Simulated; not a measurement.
# SnYAu, r2SCAN: a self-consistent calculation at fixed positions

Program: an electronic-structure code (development build), plane waves with its own PAW datasets. The cell is a known structure type with other elements put in, then strained and with its atoms displaced. It was generated, and needn't be a real material.

## Input

Lengths are in Å, energies in eV and positions fractional. Keys for the starting density, mixing and convergence are left out.

```yaml
crystal:
  lattice:
    - [-0.032747, 3.414944, 3.497909]
    - [3.380198, 0.006165, 3.458996]
    - [3.335893, 3.331727, 0.05047]
  atoms:
    - { symbol: Sn, position: [0.022365, 0.005408, 0.007482] }
    - { symbol: "Y", position: [0.50556, 0.465655, 0.494825] }
    - { symbol: Au, position: [0.162147, 0.287394, 0.266993] }
kpoints:
  mp_grid: { grid: [5, 5, 5], shift: [0.5, 0.5, 0.5] }
magnetization:
  spin_polarized: false
scf:
  occupations: { method: fermi_dirac, width: 0.067 }
  lower_state_search: "off"
hamiltonian:
  pseudopotentials: { kind: paw }
  xc: r2scan
basis:
  ecutwfc: 500
```

## Result

- Free energy: -23064.1733 eV per cell, -7688.0578 eV per atom (its zero depends on the PAW datasets)
- Energy extrapolated to zero smearing: -23064.1712 eV per cell
- Valence electrons: 44
- k-points at the start of the run: 63
- Spin: not polarised

Electrons near each atom are the smooth valence density's integral over a sphere (radii in Å: Sn 1.40, Y 1.40, Au 1.40). The spheres may overlap, only waves up to 11 Å⁻¹ are summed, and the values aren't ionic charges.

| Atom | Electrons |
|---|---|
| Sn 1 | 12.32 |
| Y 2 | 8.85 |
| Au 3 | 18.05 |

Long-wave Fourier components of the smooth valence density, as the integral over the cell of the density times exp(-iG·r), in electrons:

| h k l | d, Å | Re | Im |
|---|---|---|---|
| 1 0 0 | 3.984 | 10.7 | -13.3 |
| 1 1 1 | 3.932 | 0.19 | 10.3 |
| 0 1 0 | 3.925 | 0.04 | -15.6 |
| 0 0 1 | 3.856 | 1.70 | -14.7 |
| 1 1 0 | 3.452 | 2.47 | -4.58 |
| 0 1 1 | 3.374 | 2.49 | 5.04 |
| 1 0 1 | 3.369 | 3.07 | -7.23 |
| 2 1 1 | 2.443 | 16.8 | 4.88 |
| 1 2 1 | 2.417 | 19.2 | -0.23 |
| 1 -1 0 | 2.412 | 16.7 | 4.89 |
| 1 0 -1 | 2.408 | 17.6 | 4.78 |
| 0 1 -1 | 2.380 | 19.3 | -0.37 |
| 1 1 2 | 2.357 | 18.7 | 0.17 |
| 2 1 0 | 2.090 | -3.59 | 2.61 |

This state isn't known to be the ground state.
